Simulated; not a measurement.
# Th2H4, r2SCAN: a self-consistent calculation at fixed positions

Program: an electronic-structure code (development build), plane waves with its own PAW datasets. The cell is strained, with displaced atoms. It was generated, and needn't be a real material.

## Input

Lengths are in Å, energies in eV and positions fractional. Keys for the starting density, mixing and convergence are left out.

```yaml
crystal:
  lattice:
    - [0.059336, 4.06186, 5.122831]
    - [2.045781, -1.99658, 2.557599]
    - [2.039859, 2.023287, -2.531003]
  atoms:
    - { symbol: Th, position: [0.002877, 0.010254, 0.012043] }
    - { symbol: Th, position: [0.501324, 0.486303, 0.494925] }
    - { symbol: H, position: [0.379841, 0.881055, 0.146177] }
    - { symbol: H, position: [0.865801, 0.400168, 0.642971] }
    - { symbol: H, position: [0.13056, 0.619759, 0.385821] }
    - { symbol: H, position: [0.617277, 0.132323, 0.889399] }
kpoints:
  mp_grid: { grid: [3, 5, 5], shift: [0.0, 0.5, 0.5] }
magnetization:
  spin_polarized: false
scf:
  occupations: { method: fermi_dirac }
  lower_state_search: "off"
hamiltonian:
  pseudopotentials: { kind: paw }
  xc: r2scan
basis:
  ecutwfc: 500
```

## Result

- Free energy: -26556.2077 eV per cell, -4426.0346 eV per atom (its zero depends on the PAW datasets)
- Energy extrapolated to zero smearing: -26556.1701 eV per cell
- Valence electrons: 28
- k-points at the start of the run: 38
- Spin: not polarised

Electrons near each atom are the smooth valence density's integral over a sphere (radii in Å: Th 1.40, H 0.66). The spheres may overlap, only waves up to 11 Å⁻¹ are summed, and the values aren't ionic charges.

| Atom | Electrons |
|---|---|
| Th 1 | 8.47 |
| Th 2 | 8.49 |
| H 3 | 0.70 |
| H 4 | 0.70 |
| H 5 | 0.70 |
| H 6 | 0.70 |

Long-wave Fourier components of the smooth valence density, as its integral over the cell times exp(-iG·r), in electrons:

| h k l | d, Å | Re | Im |
|---|---|---|---|
| 1 0 0 | 6.362 | -0.12 | -0.09 |
| 0 0 1 | 3.433 | -0.03 | -0.55 |
| 0 1 0 | 3.426 | -0.11 | -0.70 |
| 1 1 0 | 3.210 | 8.26 | 0.00 |
| 2 0 0 | 3.181 | 8.24 | -0.22 |
| 1 0 -1 | 3.170 | 8.27 | 0.07 |
| 0 1 -1 | 3.156 | 8.18 | 0.27 |
| 1 1 -1 | 3.127 | 0.00 | -0.17 |
| 1 0 1 | 2.892 | 4.25 | 0.01 |
| 1 -1 0 | 2.854 | 4.08 | -0.35 |
| 1 -1 1 | 2.599 | 0.17 | 0.12 |
| 2 1 -1 | 2.553 | 2.76 | -0.15 |
| 2 1 0 | 2.513 | 0.05 | -0.42 |
| 2 0 -1 | 2.472 | 0.15 | 0.20 |

This state isn't known to be the ground state.
